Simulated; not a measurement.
# F12In2Ba, r2SCAN: a self-consistent calculation at fixed positions

Program: an electronic-structure code (development build), plane waves with its own PAW datasets. The cell is a known structure type with other elements put in, at an estimated volume, with no exact symmetry. It was generated, and needn't be a real material.

## Input

Lengths are in Å, energies in eV and positions fractional. Keys for the starting density, mixing and convergence are left out.

```yaml
crystal:
  lattice:
    - [4.868203, 0.0, 0.0]
    - [-2.256225, 4.525286, 0.0]
    - [-1.529842, -3.200517, 7.831379]
  atoms:
    - { symbol: F, position: [0.297, 0.864, 0.515] }
    - { symbol: In, position: [0.898, 0.617, 0.395] }
    - { symbol: In, position: [0.578, 0.264, 0.896] }
    - { symbol: F, position: [0.18, 0.017, 0.771] }
    - { symbol: F, position: [0.797, 0.852, 0.515] }
    - { symbol: F, position: [0.477, 0.5, 0.021] }
    - { symbol: F, position: [0.633, 0.482, 0.771] }
    - { symbol: F, position: [0.679, 0.029, 0.771] }
    - { symbol: F, position: [0.999, 0.382, 0.27] }
    - { symbol: F, position: [0.501, 0.37, 0.27] }
    - { symbol: F, position: [0.522, 0.047, 0.021] }
    - { symbol: F, position: [0.953, 0.835, 0.27] }
    - { symbol: F, position: [0.975, 0.511, 0.021] }
    - { symbol: Ba, position: [0.0, 0.0, 0.0] }
    - { symbol: F, position: [0.843, 0.4, 0.515] }
kpoints:
  mp_grid: { grid: [5, 4, 3], shift: [0.0, 0.0, 0.5] }
magnetization:
  spin_polarized: false
scf:
  occupations: { method: fermi_dirac }
  lower_state_search: "off"
hamiltonian:
  pseudopotentials: { kind: paw }
  xc: r2scan
basis:
  ecutwfc: 500
```

## Result

- Free energy: -26878.3826 eV per cell, -1791.8922 eV per atom (its zero depends on the PAW datasets)
- Energy extrapolated to zero smearing: -26878.2072 eV per cell
- Valence electrons: 120
- k-points at the start of the run: 31
- Spin: not polarised

Electrons near each atom are the smooth valence density's integral over a sphere (radii in Å: F 0.96, In 1.40, Ba 1.40). The spheres may overlap, only waves up to 11 Å⁻¹ are summed, and the values aren't ionic charges.

| Atom | Electrons |
|---|---|
| F 1 | 6.82 |
| In 2 | 16.43 |
| In 3 | 16.47 |
| F 4 | 6.93 |
| F 5 | 6.82 |
| F 6 | 6.93 |
| F 7 | 6.90 |
| F 8 | 6.90 |
| F 9 | 6.88 |
| F 10 | 6.88 |
| F 11 | 6.98 |
| F 12 | 6.86 |
| F 13 | 6.95 |
| Ba 14 | 7.67 |
| F 15 | 6.84 |

Long-wave Fourier components of the smooth valence density, as its integral over the cell times exp(-iG·r), in electrons:

| h k l | d, Å | Re | Im |
|---|---|---|---|
| 0 0 1 | 7.831 | 8.30 | -0.81 |
| 0 1 -1 | 4.462 | -5.02 | -36.7 |
| 1 0 -1 | 4.273 | -15.3 | 13.8 |
| 1 -1 0 | 4.214 | -4.11 | -31.6 |
| 0 1 0 | 4.189 | -5.41 | -4.36 |
| 1 0 0 | 4.103 | 3.55 | 22.2 |
| 0 0 2 | 3.916 | 9.95 | 18.4 |
| 1 -1 1 | 3.766 | 3.50 | -0.44 |
| 1 -1 -1 | 3.658 | 2.39 | 2.94 |
| 0 1 -2 | 3.625 | -5.71 | 14.3 |
| 1 0 -2 | 3.476 | 9.08 | 1.39 |
| 0 1 1 | 3.221 | 7.52 | -2.21 |
| 1 0 1 | 3.217 | -18.5 | -20.3 |
| 1 -1 2 | 2.920 | 0.88 | 1.17 |

This state isn't known to be the ground state.
